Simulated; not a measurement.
# Fe2F5, r2SCAN: a self-consistent calculation at fixed positions

Program: an electronic-structure code (development build), plane waves with its own PAW datasets. The cell is a crystal's, with a point defect. It was generated, and needn't be a real material.

## Input

Lengths are in Å, energies in eV and positions fractional. Keys for the starting density, mixing and convergence are left out.

```yaml
crystal:
  lattice:
    - [2.666975, -4.632531, 0.041013]
    - [-2.587284, 1.549673, 4.450093]
    - [-2.607937, -4.598445, -0.029142]
  atoms:
    - { symbol: Fe, position: [0.002251, 0.991661, 0.99079], spin: 4.0 }
    - { symbol: Fe, position: [0.002815, 0.490288, 0.498596], spin: -4.0 }
    - { symbol: F, position: [0.914697, 0.250809, 0.833357], spin: 0.0 }
    - { symbol: F, position: [0.084798, 0.247598, 0.250284], spin: 0.0 }
    - { symbol: F, position: [0.499979, 0.246817, 0.660415], spin: 0.0 }
    - { symbol: F, position: [0.089073, 0.749669, 0.159373], spin: 0.0 }
    - { symbol: F, position: [0.505681, 0.755223, 0.343487], spin: 0.0 }
kpoints:
  mp_grid: { grid: [5, 4, 4], shift: [0.5, 0.0, 0.0] }
magnetization:
  spin_polarized: true
scf:
  occupations: { method: fermi_dirac, width: 0.0471 }
hamiltonian:
  pseudopotentials: { kind: paw }
  xc: r2scan
basis:
  ecutwfc: 500
```

## Result

- Free energy: -13022.2556 eV per cell, -1860.3222 eV per atom (its zero depends on the PAW datasets)
- Energy extrapolated to zero smearing: -13022.2236 eV per cell
- Valence electrons: 67
- k-points at the start of the run: 42
- Spin: collinear
- Total spin moment of the cell: about -0.1 μB

Electrons near each atom are the smooth valence density's integral over a sphere (radii in Å: Fe 1.40, F 0.96). The spheres may overlap, only waves up to 11 Å⁻¹ are summed, and the values aren't ionic charges. The spin moments are the program's own, from other spheres that don't overlap.

| Atom | Electrons | Spin moment, μB |
|---|---|---|
| Fe 1 | 15.52 | 3.61 |
| Fe 2 | 15.61 | -3.63 |
| F 3 | 6.76 | -0.04 |
| F 4 | 6.77 | -0.04 |
| F 5 | 6.74 | 0.01 |
| F 6 | 6.75 | 0.00 |
| F 7 | 6.74 | 0.01 |

Long-wave Fourier components of the smooth valence density, as its integral over the cell times exp(-iG·r), in electrons:

| h k l | d, Å | Re | Im |
|---|---|---|---|
| 0 1 0 | 4.486 | 0.42 | -6.61 |
| 1 0 1 | 4.369 | 3.90 | -5.10 |
| 0 0 1 | 4.342 | -0.32 | -5.59 |
| 1 -1 0 | 4.324 | -3.47 | 5.72 |
| 1 0 0 | 3.844 | 28.2 | -3.46 |
| 1 -1 1 | 3.802 | 27.9 | -4.61 |
| 0 1 1 | 3.734 | 38.8 | 2.17 |
| 0 1 -1 | 2.735 | 8.57 | 0.76 |
| 1 1 1 | 2.722 | 18.5 | 4.61 |
| 1 -2 0 | 2.685 | 18.0 | 0.08 |
| 2 -1 1 | 2.672 | 5.91 | -5.39 |
| 1 0 2 | 2.643 | 11.7 | 3.22 |
| 1 -1 -1 | 2.637 | 12.5 | 0.30 |
| 1 1 0 | 2.349 | 2.20 | -4.17 |

This state isn't known to be the ground state.
